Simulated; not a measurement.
# Er2Ru4, a composed functional: a self-consistent calculation at fixed positions

Program: an electronic-structure code (development build), plane waves with its own PAW datasets. The cell is a known structure type with other elements put in, at an estimated volume. It was generated, and needn't be a real material.

## Input

Lengths are in Å, energies in eV and positions fractional. Keys for the starting density, mixing and convergence are left out.

```yaml
crystal:
  lattice:
    - [0.0, 3.749916, 3.749916]
    - [3.749916, 0.0, 3.749916]
    - [3.749916, 3.749916, 0.0]
  atoms:
    - { symbol: Er, position: [0.0, 0.0, 0.0] }
    - { symbol: Er, position: [0.25, 0.25, 0.25] }
    - { symbol: Ru, position: [0.625, 0.625, 0.625] }
    - { symbol: Ru, position: [0.125, 0.625, 0.625] }
    - { symbol: Ru, position: [0.625, 0.625, 0.125] }
    - { symbol: Ru, position: [0.625, 0.125, 0.625] }
kpoints:
  mp_grid: { grid: [4, 4, 4], shift: [0.0, 0.0, 0.0] }
magnetization:
  spin_polarized: false
scf:
  occupations: { method: fermi_dirac }
  lower_state_search: standard
hamiltonian:
  pseudopotentials: { kind: paw }
  xc: { exchange: r2scan, correlation: pbe }
basis:
  ecutwfc: 500
```

## Result

- Free energy: -47750.4337 eV per cell, -7958.4056 eV per atom (its zero depends on the PAW datasets)
- Energy extrapolated to zero smearing: -47750.0008 eV per cell
- Valence electrons: 108
- k-points at the start of the run: 36 (the crystal's symmetry wasn't imposed)
- Spin: not polarised

Electrons near each atom are the smooth valence density's integral over a sphere (radii in Å: Er 1.40, Ru 1.40). The spheres may overlap, only waves up to 11 Å⁻¹ are summed, and the values aren't ionic charges.

| Atom | Electrons |
|---|---|
| Er 1 | 20.07 |
| Er 2 | 20.07 |
| Ru 3 | 15.29 |
| Ru 4 | 15.29 |
| Ru 5 | 15.29 |
| Ru 6 | 15.29 |

Long-wave Fourier components of the smooth valence density, as the integral over the cell of the density times exp(-iG·r), in electrons:

| h k l | d, Å | Re | Im |
|---|---|---|---|
| 1 1 2 | 2.652 | 26.4 | 0.00 |
| 1 2 1 | 2.652 | 26.4 | 0.00 |
| 1 -1 0 | 2.652 | 26.4 | 0.00 |
| 2 1 1 | 2.652 | 26.4 | 0.00 |
| 0 1 -1 | 2.652 | 26.4 | 0.00 |
| 1 0 -1 | 2.652 | 26.4 | 0.00 |
| 0 1 2 | 2.261 | 21.5 | 21.5 |
| 0 2 1 | 2.261 | 21.5 | 21.5 |
| 1 0 2 | 2.261 | 21.5 | 21.5 |
| 1 1 -1 | 2.261 | 21.5 | -21.5 |
| 1 2 0 | 2.261 | 21.5 | 21.5 |
| 1 2 2 | 2.261 | 21.5 | -21.5 |
| 1 -1 1 | 2.261 | 21.5 | -21.5 |
| 1 -1 -1 | 2.261 | 21.5 | 21.5 |

This state isn't known to be the ground state. Spin polarisation was switched off, and a magnetic state may lie much lower.
